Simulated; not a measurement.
# PdFe3N, r2SCAN with spin-orbit coupling: a self-consistent calculation at fixed positions

Program: an electronic-structure code (development build), plane waves with its own PAW datasets. The cell is a known structure type with other elements put in, then strained and with its atoms displaced. It was generated, and needn't be a real material.

## Input

Lengths are in Å, energies in eV and positions fractional. Keys for the starting density, mixing and convergence are left out.

```yaml
crystal:
  lattice:
    - [3.901021, 0.052054, -0.03108]
    - [0.052054, 3.968946, 0.107829]
    - [-0.03108, 0.107829, 3.832212]
  atoms:
    - { symbol: Pd, position: [0.995697, 0.950028, 0.002889], spin: 1, spin_axis: [-0.3968, 0.82153, 0.40944] }
    - { symbol: Fe, position: [0.936643, 0.560015, 0.513135], spin: 4, spin_axis: [-0.3968, 0.82153, 0.40944] }
    - { symbol: Fe, position: [0.559584, 0.979004, 0.523558], spin: 4, spin_axis: [-0.3968, 0.82153, 0.40944] }
    - { symbol: Fe, position: [0.488233, 0.523939, 0.001887], spin: 4, spin_axis: [-0.3968, 0.82153, 0.40944] }
    - { symbol: "N", position: [0.428071, 0.480918, 0.533296] }
kpoints:
  mp_grid: { grid: [5, 5, 5], shift: [0.0, 0.5, 0.5] }
magnetization:
  noncollinear: true
  spin_orbit: true
scf:
  occupations: { method: fermi_dirac }
hamiltonian:
  pseudopotentials: { kind: paw_fr }
  xc: r2scan
basis:
  ecutwfc: 500
```

## Result

- Free energy: -20816.7826 eV per cell, -4163.3565 eV per atom (its zero depends on the PAW datasets)
- Energy extrapolated to zero smearing: -20816.7409 eV per cell
- Valence electrons: 71
- k-points at the start of the run: 125
- Spin: spinor wavefunctions
- Total spin moment of the cell: about (-3.5, 7.3, 3.6) μB

Electrons near each atom are the smooth valence density's integral over a sphere (radii in Å: Pd 1.40, Fe 1.40, N 1.02). The spheres may overlap, only waves up to 11 Å⁻¹ are summed, and the values aren't ionic charges. The spin moments are the program's own, under a smooth weight round each atom that overlaps its neighbours', so an atom can show some of a neighbour's spin and they needn't add up to the total.

| Atom | Electrons | Spin moment (x, y, z), μB |
|---|---|---|
| Pd 1 | 17.54 | -0.15, 0.32, 0.16 |
| Fe 2 | 16.22 | -1.10, 2.28, 1.14 |
| Fe 3 | 15.97 | -1.14, 2.35, 1.17 |
| Fe 4 | 16.12 | -1.10, 2.28, 1.14 |
| N 5 | 5.12 | -0.26, 0.53, 0.26 |

Long-wave Fourier components of the smooth valence density, as the integral over the cell of the density times exp(-iG·r), in electrons:

| h k l | d, Å | Re | Im |
|---|---|---|---|
| 0 1 0 | 3.963 | -2.71 | 12.3 |
| 1 0 0 | 3.900 | -2.69 | 7.50 |
| 0 0 1 | 3.828 | -2.76 | 3.37 |
| 0 1 1 | 2.833 | 1.78 | 0.02 |
| 1 1 0 | 2.818 | 2.34 | 7.06 |
| 1 0 -1 | 2.755 | 3.46 | -5.93 |
| 1 -1 0 | 2.743 | 6.75 | -1.94 |
| 1 0 1 | 2.708 | 2.06 | -8.53 |
| 0 1 -1 | 2.680 | 2.34 | -0.11 |
| 1 1 1 | 2.299 | 33.8 | -3.16 |
| 1 -1 -1 | 2.285 | 30.4 | 2.32 |
| 1 1 -1 | 2.240 | 34.1 | 0.72 |
| 1 -1 1 | 2.178 | 28.5 | -0.61 |
| 0 2 0 | 1.982 | 29.8 | -1.18 |

This state isn't known to be the ground state.
